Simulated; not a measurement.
# DyN, PBE: a self-consistent calculation at fixed positions

Program: an electronic-structure code (development build), plane waves with its own PAW datasets. The cell matches entry 9008624 of the Crystallography Open Database, at 1.030 times its volume per atom.

## Input

Lengths are in Å, energies in eV and positions fractional. Keys for the starting density, mixing and convergence are left out.

```yaml
crystal:
  lattice:
    - [0.0, 2.476934, 2.476934]
    - [2.476934, 0.0, 2.476934]
    - [2.476934, 2.476934, 0.0]
  atoms:
    - { symbol: Dy, position: [0.0, 0.0, 0.0] }
    - { symbol: "N", position: [0.5, 0.5, 0.5] }
kpoints:
  mp_grid: { grid: [6, 6, 6], shift: [0.0, 0.0, 0.0] }
magnetization:
  spin_polarized: false
scf:
  occupations: { method: fermi_dirac }
  lower_state_search: "off"
hamiltonian:
  pseudopotentials: { kind: paw }
  xc: pbe
basis:
  ecutwfc: 420
```

## Result

- Free energy: -10988.5170 eV per cell, -5494.2585 eV per atom (its zero depends on the PAW datasets)
- Energy extrapolated to zero smearing: -10988.1795 eV per cell
- Valence electrons: 25
- k-points at the start of the run: 16
- Spin: not polarised

Electrons near each atom are the smooth valence density's integral over a sphere (radii in Å: Dy 1.40, N 1.02). The spheres may overlap, only waves up to 11 Å⁻¹ are summed, and the values aren't ionic charges.

| Atom | Electrons |
|---|---|
| Dy 1 | 17.98 |
| N 2 | 4.75 |

Long-wave Fourier components of the smooth valence density, as its integral over the cell times exp(-iG·r), in electrons:

| h k l | d, Å | Re | Im |
|---|---|---|---|
| 0 0 1 | 2.860 | 8.87 | 0.00 |
| 0 1 0 | 2.860 | 8.87 | 0.00 |
| 1 0 0 | 2.860 | 8.87 | 0.00 |
| 1 1 1 | 2.860 | 8.87 | 0.00 |
| 0 1 1 | 2.477 | 13.7 | 0.00 |
| 1 0 1 | 2.477 | 13.7 | 0.00 |
| 1 1 0 | 2.477 | 13.7 | 0.00 |
| 0 1 -1 | 1.752 | 8.64 | 0.00 |
| 1 0 -1 | 1.752 | 8.64 | 0.00 |
| 1 1 2 | 1.752 | 8.64 | 0.00 |
| 1 -1 0 | 1.752 | 8.64 | 0.00 |
| 1 2 1 | 1.752 | 8.64 | 0.00 |
| 2 1 1 | 1.752 | 8.64 | 0.00 |
| 0 1 2 | 1.494 | 4.46 | 0.00 |

This state isn't known to be the ground state.
